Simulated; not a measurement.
# K2Fe4S6, PBE: a self-consistent calculation at fixed positions

Program: an electronic-structure code (development build), plane waves with its own PAW datasets. The cell is strained, with displaced atoms. It was generated, and needn't be a real material.

## Input

Lengths are in Å, energies in eV and positions fractional. Keys for the starting density, mixing and convergence are left out.

```yaml
crystal:
  lattice:
    - [4.596041, 5.621296, 0.098091]
    - [4.549404, -5.582996, 0.04656]
    - [-0.086816, -0.025399, -5.545369]
  atoms:
    - { symbol: K, position: [0.674613, 0.334831, 0.730716] }
    - { symbol: K, position: [0.33228, 0.679411, 0.24509] }
    - { symbol: Fe, position: [0.845639, 0.861469, 0.994855] }
    - { symbol: Fe, position: [0.139935, 0.139516, 0.496997] }
    - { symbol: Fe, position: [0.158289, 0.169545, 0.000454] }
    - { symbol: Fe, position: [0.855171, 0.856344, 0.514658] }
    - { symbol: S, position: [0.121383, 0.885543, 0.744318] }
    - { symbol: S, position: [0.895646, 0.134645, 0.263186] }
    - { symbol: S, position: [0.60575, 0.830306, 0.743449] }
    - { symbol: S, position: [0.38474, 0.158081, 0.229929] }
    - { symbol: S, position: [0.818093, 0.586554, 0.240837] }
    - { symbol: S, position: [0.171735, 0.398836, 0.759094] }
kpoints:
  mp_grid: { grid: [3, 3, 3], shift: [0.0, 0.0, 0.5] }
magnetization:
  spin_polarized: false
scf:
  occupations: { method: fermi_dirac }
  lower_state_search: "off"
hamiltonian:
  pseudopotentials: { kind: paw }
  xc: pbe
basis:
  ecutwfc: 420
```

## Result

- Free energy: -26415.7986 eV per cell, -2201.3166 eV per atom (its zero depends on the PAW datasets)
- Energy extrapolated to zero smearing: -26415.6249 eV per cell
- Valence electrons: 118
- k-points at the start of the run: 14
- Spin: not polarised

Electrons near each atom are the smooth valence density's integral over a sphere (radii in Å: K 1.40, Fe 1.40, S 1.32). The spheres may overlap, only waves up to 11 Å⁻¹ are summed, and the values aren't ionic charges.

| Atom | Electrons |
|---|---|
| K 1 | 7.79 |
| K 2 | 7.79 |
| Fe 3 | 15.69 |
| Fe 4 | 15.96 |
| Fe 5 | 16.07 |
| Fe 6 | 15.80 |
| S 7 | 5.36 |
| S 8 | 5.39 |
| S 9 | 5.35 |
| S 10 | 5.39 |
| S 11 | 5.17 |
| S 12 | 5.34 |

Long-wave Fourier components of the smooth valence density, as its integral over the cell times exp(-iG·r), in electrons:

| h k l | d, Å | Re | Im |
|---|---|---|---|
| 1 0 0 | 7.112 | 32.2 | -0.23 |
| 0 1 0 | 7.055 | 32.2 | -1.72 |
| 1 -1 0 | 5.602 | 52.5 | 2.26 |
| 0 0 1 | 5.543 | -0.21 | 1.43 |
| 1 1 0 | 4.571 | -9.64 | -2.04 |
| 1 0 -1 | 4.437 | 3.54 | -2.73 |
| 0 1 -1 | 4.399 | -3.76 | -2.00 |
| 0 1 1 | 4.320 | -0.14 | -0.49 |
| 1 0 1 | 4.309 | -7.63 | -0.94 |
| 1 -1 -1 | 3.958 | -2.37 | 0.30 |
| 1 -1 1 | 3.923 | 2.97 | 3.96 |
| 1 1 -1 | 3.582 | -1.97 | 1.86 |
| 2 0 0 | 3.556 | -23.0 | 0.02 |
| 0 2 0 | 3.527 | -20.6 | 2.12 |

This state isn't known to be the ground state.
